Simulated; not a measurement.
# Ti2O2, PBE +U: a self-consistent calculation at fixed positions

Program: an electronic-structure code (development build), plane waves with its own PAW datasets. The cell is a known structure type with other elements put in, at an estimated volume. It was generated, and needn't be a real material.

## Input

Lengths are in Å, energies in eV and positions fractional. Keys for the starting density, mixing and convergence are left out.

```yaml
crystal:
  lattice:
    - [4.56531981, 2.2826599, 2.2826599]
    - [2.2826599, 4.56531981, 2.2826599]
    - [2.2826599, 2.2826599, 4.56531981]
  atoms:
    - { symbol: Ti, position: [0.0, 0.0, 0.0], spin: 2.0 }
    - { symbol: Ti, position: [0.5, 0.5, 0.5], spin: -2.0 }
    - { symbol: O, position: [0.25, 0.25, 0.25] }
    - { symbol: O, position: [0.75, 0.75, 0.75] }
kpoints:
  mp_grid: { grid: [6, 6, 6], shift: [0.5, 0.5, 0.5] }
magnetization:
  spin_polarized: true
scf:
  occupations: { method: fermi_dirac }
hamiltonian:
  pseudopotentials: { kind: paw }
  xc: pbe
  hubbard:
    projectors: all-electron-ortho-atomic
    sites: [{ species: Ti, l: d, u_eff: 2.05 }]
basis:
  ecutwfc: 420
```

## Result

- Free energy: -6134.7360 eV per cell, -1533.6840 eV per atom (its zero depends on the PAW datasets)
- Energy extrapolated to zero smearing: -6134.7306 eV per cell
- Valence electrons: 36
- k-points at the start of the run: 108 (the crystal's symmetry wasn't imposed)
- Spin: collinear
- Total spin moment of the cell: about 0.0 μB

Electrons near each atom are the smooth valence density's integral over a sphere (radii in Å: Ti 1.40, O 0.95). The spheres may overlap, only waves up to 11 Å⁻¹ are summed, and the values aren't ionic charges. The spin moments are the program's own, from other spheres that don't overlap.

| Atom | Electrons | Spin moment, μB |
|---|---|---|
| Ti 1 | 10.88 | 1.31 |
| Ti 2 | 10.88 | -1.31 |
| O 3 | 5.69 | 0.00 |
| O 4 | 5.69 | 0.00 |

Long-wave Fourier components of the smooth valence density, as its integral over the cell times exp(-iG·r), in electrons:

| h k l | d, Å | Re | Im |
|---|---|---|---|
| 0 1 1 | 2.636 | 5.15 | 0.00 |
| 1 0 1 | 2.636 | 5.00 | 0.00 |
| 1 1 0 | 2.636 | 5.00 | 0.00 |
| 2 2 2 | 2.636 | 5.00 | 0.00 |
| 1 2 1 | 2.283 | 18.6 | 0.00 |
| 2 1 1 | 2.283 | 18.6 | 0.00 |
| 1 1 2 | 2.283 | 18.6 | 0.00 |
| 0 1 -1 | 1.614 | 11.0 | 0.00 |
| 1 0 -1 | 1.614 | 11.4 | 0.00 |
| 1 -1 0 | 1.614 | 11.4 | 0.00 |
| 2 3 3 | 1.614 | 11.4 | 0.00 |
| 3 2 3 | 1.614 | 11.0 | 0.00 |
| 3 3 2 | 1.614 | 11.0 | 0.00 |
| 0 0 2 | 1.377 | 2.16 | 0.00 |

This state isn't known to be the ground state.
